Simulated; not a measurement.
# SiI2Ru2Bi2Ca, r2SCAN: a self-consistent calculation at fixed positions

Program: an electronic-structure code (development build), plane waves with its own PAW datasets. The cell is a stack of two films. It was generated, and needn't be a real material.

## Input

Lengths are in Å, energies in eV and positions fractional. Keys for the starting density, mixing and convergence are left out.

```yaml
crystal:
  lattice:
    - [7.262121, -0.048396, 0.000401]
    - [0.029377, -4.352706, 0.038002]
    - [0.000434, -0.06773, 7.825507]
  atoms:
    - { symbol: Si, position: [0.752908, 0.746927, 0.069699] }
    - { symbol: I, position: [0.021903, 0.303866, 0.204827] }
    - { symbol: I, position: [0.498738, 0.808312, 0.359421] }
    - { symbol: Ru, position: [0.401372, 0.164657, 0.554379] }
    - { symbol: Ru, position: [0.135789, 0.642798, 0.710765] }
    - { symbol: Bi, position: [0.999915, 0.126565, 0.533537] }
    - { symbol: Bi, position: [0.548527, 0.627109, 0.706671] }
    - { symbol: Ca, position: [0.782629, 0.14589, 0.88605] }
kpoints:
  mp_grid: { grid: [3, 4, 3], shift: [0.5, 0.0, 0.0] }
magnetization:
  spin_polarized: false
scf:
  occupations: { method: gaussian, width: 0.0913 }
  lower_state_search: "off"
hamiltonian:
  pseudopotentials: { kind: paw }
  xc: r2scan
basis:
  ecutwfc: 500
```

## Result

- Free energy: -54112.1963 eV per cell, -6764.0245 eV per atom (its zero depends on the PAW datasets)
- Energy extrapolated to zero smearing: -54112.1759 eV per cell
- Valence electrons: 110
- k-points at the start of the run: 19
- Spin: not polarised

Electrons near each atom are the smooth valence density's integral over a sphere (radii in Å: Si 1.40, I 1.40, Ru 1.40, Bi 1.40, Ca 1.40). The spheres may overlap, only waves up to 11 Å⁻¹ are summed, and the values aren't ionic charges.

| Atom | Electrons |
|---|---|
| Si 1 | 3.13 |
| I 2 | 15.12 |
| I 3 | 15.29 |
| Ru 4 | 15.29 |
| Ru 5 | 14.81 |
| Bi 6 | 12.96 |
| Bi 7 | 12.99 |
| Ca 8 | 8.75 |

Long-wave Fourier components of the smooth valence density, as its integral over the cell times exp(-iG·r), in electrons:

| h k l | d, Å | Re | Im |
|---|---|---|---|
| 0 0 1 | 7.825 | -30.0 | 12.6 |
| 1 0 0 | 7.262 | 0.02 | -5.98 |
| 1 0 -1 | 5.323 | 10.5 | 21.7 |
| 1 0 1 | 5.322 | 16.8 | 11.7 |
| 0 1 0 | 4.352 | 3.31 | -4.61 |
| 0 0 2 | 3.912 | -11.1 | -11.8 |
| 0 1 1 | 3.832 | -18.3 | -7.53 |
| 0 1 -1 | 3.776 | -0.66 | 6.43 |
| 1 1 0 | 3.755 | -2.76 | -18.4 |
| 1 -1 0 | 3.711 | -4.61 | 26.9 |
| 2 0 0 | 3.631 | 34.5 | -6.13 |
| 1 0 -2 | 3.444 | 7.82 | 16.0 |
| 1 0 2 | 3.444 | -16.6 | -9.70 |
| 1 1 1 | 3.405 | -16.3 | 23.3 |

This state isn't known to be the ground state.
